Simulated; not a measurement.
# Br2Ag2O2F2, r2SCAN with spin-orbit coupling: a self-consistent calculation at fixed positions

Program: an electronic-structure code (development build), plane waves with its own PAW datasets. The cell is a known structure type with other elements put in, at an estimated volume. It was generated, and needn't be a real material.

## Input

Lengths are in Å, energies in eV and positions fractional. Keys for the starting density, mixing and convergence are left out.

```yaml
crystal:
  lattice:
    - [3.780976, 0.0, 0.0]
    - [0.0, 3.780976, 0.0]
    - [0.0, 0.0, 8.389963]
  atoms:
    - { symbol: Br, position: [0.25, 0.25, 0.34758] }
    - { symbol: Br, position: [0.75, 0.75, 0.65242] }
    - { symbol: Ag, position: [0.75, 0.25, 0.0] }
    - { symbol: Ag, position: [0.25, 0.75, 0.0] }
    - { symbol: O, position: [0.75, 0.75, 0.1968] }
    - { symbol: O, position: [0.25, 0.25, 0.8032] }
    - { symbol: F, position: [0.75, 0.25, 0.5] }
    - { symbol: F, position: [0.25, 0.75, 0.5] }
kpoints:
  mp_grid: { grid: [5, 5, 2], shift: [0.5, 0.5, 0.0] }
magnetization:
  noncollinear: true
  spin_orbit: true
scf:
  occupations: { method: methfessel_paxton, width: 0.1836 }
hamiltonian:
  pseudopotentials: { kind: paw_fr }
  xc: r2scan
basis:
  ecutwfc: 500
```

## Result

- Free energy: -23511.5470 eV per cell, -2938.9434 eV per atom (its zero depends on the PAW datasets)
- Energy extrapolated to zero smearing: -23511.5492 eV per cell
- Valence electrons: 78
- k-points at the start of the run: 12
- Spin: spinor wavefunctions, with every site's spin moment under 0.01 μB

Electrons near each atom are the smooth valence density's integral over a sphere (radii in Å: Br 1.40, Ag 1.40, O 0.95, F 0.96). The spheres may overlap, only waves up to 11 Å⁻¹ are summed, and the values aren't ionic charges.

| Atom | Electrons |
|---|---|
| Br 1 | 5.70 |
| Br 2 | 5.70 |
| Ag 3 | 17.99 |
| Ag 4 | 17.99 |
| O 5 | 5.32 |
| O 6 | 5.32 |
| F 7 | 6.62 |
| F 8 | 6.62 |

Long-wave Fourier components of the smooth valence density, as its integral over the cell times exp(-iG·r), in electrons:

| h k l | d, Å | Re | Im |
|---|---|---|---|
| 0 0 1 | 8.390 | 18.9 | 0.00 |
| 0 0 2 | 4.195 | 31.5 | 0.00 |
| 0 1 1 | 3.447 | 3.52 | 0.00 |
| 0 1 -1 | 3.447 | -3.52 | 0.00 |
| 1 0 1 | 3.447 | 3.52 | 0.00 |
| 1 0 -1 | 3.447 | -3.52 | 0.00 |
| 0 1 2 | 2.808 | 9.56 | 0.00 |
| 0 1 -2 | 2.808 | -9.56 | 0.00 |
| 1 0 2 | 2.808 | 9.56 | 0.00 |
| 1 0 -2 | 2.808 | -9.56 | 0.00 |
| 0 0 3 | 2.797 | 11.1 | 0.00 |
| 1 1 0 | 2.674 | 20.9 | 0.00 |
| 1 -1 0 | 2.674 | -20.9 | 0.00 |
| 1 1 1 | 2.547 | 12.0 | 0.00 |

This state isn't known to be the ground state.
